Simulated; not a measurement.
# O9Cl3K3, PBE: a self-consistent calculation at fixed positions

Program: an electronic-structure code (development build), plane waves with its own PAW datasets. The cell is a slab in vacuum. It was generated, and needn't be a real material.

## Input

Lengths are in Å, energies in eV and positions fractional. Keys for the starting density, mixing and convergence are left out.

```yaml
crystal:
  lattice:
    - [4.342991, 0.0, 0.0]
    - [0.366345, 4.313463, 0.0]
    - [0.0, 0.0, 28.61339566]
  atoms:
    - { symbol: O, position: [0.647748, 0.649311, 0.3197097] }
    - { symbol: O, position: [0.722575, 0.701312, 0.47237817] }
    - { symbol: O, position: [0.750108, 0.846235, 0.62132664] }
    - { symbol: O, position: [0.213573, 0.678129, 0.39464696] }
    - { symbol: O, position: [0.226326, 0.738793, 0.54722005] }
    - { symbol: O, position: [0.337025, 0.845005, 0.69987802] }
    - { symbol: O, position: [0.665667, 0.218438, 0.3984556] }
    - { symbol: O, position: [0.739989, 0.274051, 0.55445203] }
    - { symbol: O, position: [0.794761, 0.354221, 0.70293634] }
    - { symbol: Cl, position: [0.54682, 0.560543, 0.38025885] }
    - { symbol: Cl, position: [0.640351, 0.639485, 0.52685199] }
    - { symbol: Cl, position: [0.640575, 0.703208, 0.68267343] }
    - { symbol: K, position: [0.020442, 0.979644, 0.29706366] }
    - { symbol: K, position: [0.074773, 0.053421, 0.4563843] }
    - { symbol: K, position: [0.174056, 0.180257, 0.60223989] }
kpoints:
  mp_grid: { grid: [4, 4, 1], shift: [0.0, 0.0, 0.0] }
magnetization:
  spin_polarized: false
scf:
  occupations: { method: fermi_dirac }
  lower_state_search: "off"
hamiltonian:
  pseudopotentials: { kind: paw }
  xc: pbe
efield:
  axis: 3
  dipole_correction: true
basis:
  ecutwfc: 420
```

## Result

- Free energy: -12937.5603 eV per cell, -862.5040 eV per atom (its zero depends on the PAW datasets)
- Energy extrapolated to zero smearing: -12937.4695 eV per cell
- Valence electrons: 102
- k-points at the start of the run: 10
- Spin: not polarised

Electrons near each atom are the smooth valence density's integral over a sphere (radii in Å: O 0.95, Cl 1.28, K 1.40). The spheres may overlap, only waves up to 11 Å⁻¹ are summed, and the values aren't ionic charges.

| Atom | Electrons |
|---|---|
| O 1 | 5.53 |
| O 2 | 5.66 |
| O 3 | 5.39 |
| O 4 | 5.74 |
| O 5 | 5.42 |
| O 6 | 5.74 |
| O 7 | 5.66 |
| O 8 | 5.47 |
| O 9 | 5.46 |
| Cl 10 | 7.46 |
| Cl 11 | 6.74 |
| Cl 12 | 7.32 |
| K 13 | 7.85 |
| K 14 | 7.94 |
| K 15 | 7.94 |

Long-wave Fourier components of the smooth valence density, as its integral over the cell times exp(-iG·r), in electrons:

| h k l | d, Å | Re | Im |
|---|---|---|---|
| 0 0 1 | 28.613 | -70.4 | 2.81 |
| 0 0 2 | 14.307 | 10.1 | -1.23 |
| 0 0 3 | 9.538 | 19.6 | -2.23 |
| 0 0 4 | 7.153 | -7.09 | 1.33 |
| 0 0 5 | 5.723 | -8.78 | 4.56 |
| 0 0 6 | 4.769 | -0.58 | -8.82 |
| 1 0 0 | 4.327 | -1.33 | 13.7 |
| 0 1 0 | 4.314 | 2.42 | 15.9 |
| 1 0 1 | 4.279 | -0.31 | -11.7 |
| 1 0 -1 | 4.279 | 1.83 | -5.46 |
| 0 1 1 | 4.265 | 1.39 | -9.23 |
| 0 1 -1 | 4.265 | -2.79 | -10.2 |
| 1 0 2 | 4.142 | 1.73 | -1.96 |
| 1 0 -2 | 4.142 | 1.24 | 0.30 |

This state isn't known to be the ground state.
